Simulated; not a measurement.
# B8N7, r2SCAN: a self-consistent calculation at fixed positions

Program: an electronic-structure code (development build), plane waves with its own PAW datasets. The cell is a crystal's, with a point defect. It was generated, and needn't be a real material.

## Input

Lengths are in Å, energies in eV and positions fractional. Keys for the starting density, mixing and convergence are left out.

```yaml
crystal:
  lattice:
    - [0.0, 3.67099852, 3.67099852]
    - [3.67099852, 0.0, 3.67099852]
    - [3.67099852, 3.67099852, 0.0]
  atoms:
    - { symbol: B, position: [0.0, 0.0, 0.0] }
    - { symbol: B, position: [0.0, 0.0, 0.5] }
    - { symbol: B, position: [0.0, 0.5, 0.0] }
    - { symbol: B, position: [0.0, 0.5, 0.5], spin: 0.25 }
    - { symbol: B, position: [0.5, 0.0, 0.0] }
    - { symbol: B, position: [0.5, 0.0, 0.5], spin: 0.25 }
    - { symbol: B, position: [0.5, 0.5, 0.0], spin: 0.25 }
    - { symbol: B, position: [0.5, 0.5, 0.5], spin: 0.25 }
    - { symbol: "N", position: [0.125, 0.125, 0.125] }
    - { symbol: "N", position: [0.125, 0.125, 0.625] }
    - { symbol: "N", position: [0.125, 0.625, 0.125] }
    - { symbol: "N", position: [0.125, 0.625, 0.625] }
    - { symbol: "N", position: [0.625, 0.125, 0.125] }
    - { symbol: "N", position: [0.625, 0.125, 0.625] }
    - { symbol: "N", position: [0.625, 0.625, 0.125] }
kpoints:
  mp_grid: { grid: [4, 4, 4], shift: [0.0, 0.0, 0.0] }
magnetization:
  spin_polarized: true
scf:
  occupations: { method: fermi_dirac, width: 0.0125 }
hamiltonian:
  pseudopotentials: { kind: paw }
  xc: r2scan
basis:
  ecutwfc: 500
total_charge: 2
```

## Result

- Free energy: -3980.4186 eV per cell, -265.3612 eV per atom (its zero depends on the PAW datasets)
- Energy extrapolated to zero smearing: -3980.4171 eV per cell
- Valence electrons: 57
- k-points at the start of the run: 8
- Spin: collinear, with every site's spin moment under 0.01 μB

Electrons near each atom are the smooth valence density's integral over a sphere (radii in Å: B 1.15, N 1.02). The spheres may overlap, only waves up to 11 Å⁻¹ are summed, and the values aren't ionic charges.

| Atom | Electrons |
|---|---|
| B 1 | 3.94 |
| B 2 | 3.94 |
| B 3 | 3.94 |
| B 4 | 3.39 |
| B 5 | 3.94 |
| B 6 | 3.39 |
| B 7 | 3.39 |
| B 8 | 3.39 |
| N 9 | 5.33 |
| N 10 | 5.33 |
| N 11 | 5.33 |
| N 12 | 5.33 |
| N 13 | 5.33 |
| N 14 | 5.33 |
| N 15 | 5.33 |

Long-wave Fourier components of the smooth valence density, as its integral over the cell times exp(-iG·r), in electrons:

| h k l | d, Å | Re | Im |
|---|---|---|---|
| 0 0 1 | 4.239 | 3.05 | -2.99 |
| 0 1 0 | 4.239 | 3.05 | -2.99 |
| 1 0 0 | 4.239 | 3.05 | -2.99 |
| 1 1 1 | 4.239 | -3.05 | -2.99 |
| 0 1 1 | 3.671 | 0.00 | 3.95 |
| 1 0 1 | 3.671 | 0.00 | 3.95 |
| 1 1 0 | 3.671 | 0.00 | 3.95 |
| 0 1 -1 | 2.596 | -3.03 | 0.00 |
| 1 0 -1 | 2.596 | -3.03 | 0.00 |
| 1 1 2 | 2.596 | 3.03 | 0.00 |
| 1 2 1 | 2.596 | 3.03 | 0.00 |
| 1 -1 0 | 2.596 | -3.03 | 0.00 |
| 2 1 1 | 2.596 | 3.03 | 0.00 |
| 0 1 2 | 2.214 | -1.66 | -1.76 |

This state isn't known to be the ground state.
